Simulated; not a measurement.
# CdCu, a composed functional: a self-consistent calculation at fixed positions

Program: an electronic-structure code (development build), plane waves with its own PAW datasets. The cell is a known structure type with other elements put in, then strained and with its atoms displaced. It was generated, and needn't be a real material.

## Input

Lengths are in Å, energies in eV and positions fractional. Keys for the starting density, mixing and convergence are left out.

```yaml
crystal:
  lattice:
    - [0.011867, 2.463169, 2.402733]
    - [2.4718, -0.020832, 2.435432]
    - [2.42939, 2.453459, 0.021577]
  atoms:
    - { symbol: Cd, position: [0.990582, 0.993609, 0.012345] }
    - { symbol: Cu, position: [0.477531, 0.490993, 0.521647], spin: 1.0 }
kpoints:
  mp_grid: { grid: [4, 4, 4], shift: [0, 0, 0] }
magnetization:
  spin_polarized: true
scf:
  occupations: { method: fermi_dirac }
hamiltonian:
  pseudopotentials: { kind: paw }
  xc:
    exchange: pbe
    correlation: pbe
    exx: { coeff: 0.145, omega: 0.266 }
basis:
  ecutwfc: 420
```

## Result

The hybrid ran on the mesh above. Its free energy and density were then corrected to a 6×6×6 mesh, by adding the change that a PBE run showed between the two meshes.

- Free energy: -14879.7617 eV per cell, -7439.8808 eV per atom (its zero depends on the PAW datasets)
- Valence electrons: 39
- k-points at the start of the run: 36
- Spin: collinear, with every site's spin moment under 0.01 μB

Electrons near each atom are the smooth valence density's integral over a sphere (radii in Å: Cd 1.40, Cu 1.40). The spheres may overlap, only waves up to 11 Å⁻¹ are summed, and the values aren't ionic charges.

| Atom | Electrons |
|---|---|
| Cd 1 | 19.23 |
| Cu 2 | 18.93 |

Long-wave Fourier components of the smooth valence density, as its integral over the cell times exp(-iG·r), in electrons:

| h k l | d, Å | Re | Im |
|---|---|---|---|
| 0 1 0 | 2.855 | -1.27 | -0.29 |
| 1 1 1 | 2.823 | -1.28 | -0.60 |
| 1 0 0 | 2.804 | -1.20 | -1.24 |
| 0 0 1 | 2.789 | -1.24 | 0.93 |
| 1 0 1 | 2.469 | 24.7 | -0.14 |
| 0 1 1 | 2.444 | 24.4 | -1.46 |
| 1 1 0 | 2.408 | 23.9 | 3.66 |
| 1 -1 0 | 1.748 | 17.8 | 1.00 |
| 1 2 1 | 1.735 | 17.6 | 1.66 |
| 0 1 -1 | 1.727 | 17.3 | 2.81 |
| 1 1 2 | 1.726 | 17.5 | -1.16 |
| 2 1 1 | 1.720 | 17.2 | 2.62 |
| 1 0 -1 | 1.696 | 16.7 | 3.70 |
| 1 -1 1 | 1.494 | -2.79 | 0.10 |

This state isn't known to be the ground state.
